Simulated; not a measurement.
# Ca2CuO3, HSE06: a self-consistent calculation at fixed positions

Program: an electronic-structure code (development build), plane waves with its own PAW datasets. The cell matches entry 2002257 of the Crystallography Open Database, at 1.002 times its volume per atom.

## Input

Lengths are in Å, energies in eV and positions fractional. Keys for the starting density, mixing and convergence are left out.

```yaml
crystal:
  lattice:
    - [-6.12248422, 1.89042143, 1.63029464]
    - [6.12248422, -1.89042143, 1.63029464]
    - [6.12248422, 1.89042143, -1.63029464]
  atoms:
    - { symbol: Ca, position: [0.5, 0.65, 0.15], spin: 0.0 }
    - { symbol: Ca, position: [0.5, 0.35, 0.85], spin: 0.0 }
    - { symbol: Cu, position: [0.5, 0.0, 0.5], spin: 1.0 }
    - { symbol: O, position: [0.5, 0.84, 0.34], spin: 0.0 }
    - { symbol: O, position: [0.5, 0.16, 0.66], spin: 0.0 }
    - { symbol: O, position: [0.0, 0.0, 0.0], spin: 0.0 }
kpoints:
  mp_grid: { grid: [7, 6, 5], shift: [0, 0, 0] }
magnetization:
  spin_polarized: true
scf:
  occupations: { method: gaussian, width: 0.188 }
hamiltonian:
  pseudopotentials: { kind: paw }
  xc: hse06
basis:
  ecutwfc: 420
```

## Result

- Free energy: -11966.7251 eV per cell, -1994.4542 eV per atom (its zero depends on the PAW datasets)
- Energy extrapolated to zero smearing: -11966.7251 eV per cell
- Valence electrons: 57
- k-points at the start of the run: 106
- Spin: collinear
- Total spin moment of the cell: about 1.0 μB

Electrons near each atom are the smooth valence density's integral over a sphere (radii in Å: Ca 1.40, Cu 1.40, O 0.95). The spheres may overlap, only waves up to 11 Å⁻¹ are summed, and the values aren't ionic charges. The spin moments are the program's own, from other spheres that don't overlap.

| Atom | Electrons | Spin moment, μB |
|---|---|---|
| Ca 1 | 8.59 | 0.00 |
| Ca 2 | 8.59 | 0.00 |
| Cu 3 | 19.29 | 0.70 |
| O 4 | 5.71 | 0.09 |
| O 5 | 5.71 | 0.09 |
| O 6 | 5.78 | 0.12 |

Long-wave Fourier components of the smooth valence density, as its integral over the cell times exp(-iG·r), in electrons:

| h k l | d, Å | Re | Im |
|---|---|---|---|
| 1 -1 -1 | 6.122 | 13.2 | 0.00 |
| 0 0 1 | 3.613 | -8.24 | 0.00 |
| 1 -1 0 | 3.613 | -8.24 | 0.00 |
| 0 1 0 | 3.151 | 17.6 | 0.00 |
| 1 0 -1 | 3.151 | 17.6 | 0.00 |
| 2 -2 -2 | 3.061 | 3.90 | 0.00 |
| 1 -1 -2 | 2.774 | -11.0 | 0.00 |
| 2 -2 -1 | 2.774 | -11.0 | 0.00 |
| 1 -2 -1 | 2.547 | 18.6 | 0.00 |
| 2 -1 -2 | 2.547 | 18.6 | 0.00 |
| 0 1 -1 | 2.469 | -26.4 | 0.00 |
| 1 0 0 | 2.469 | -26.4 | 0.00 |
| 0 1 1 | 2.290 | -3.13 | 0.00 |
| 1 0 -2 | 2.290 | -3.13 | 0.00 |

This state isn't known to be the ground state.
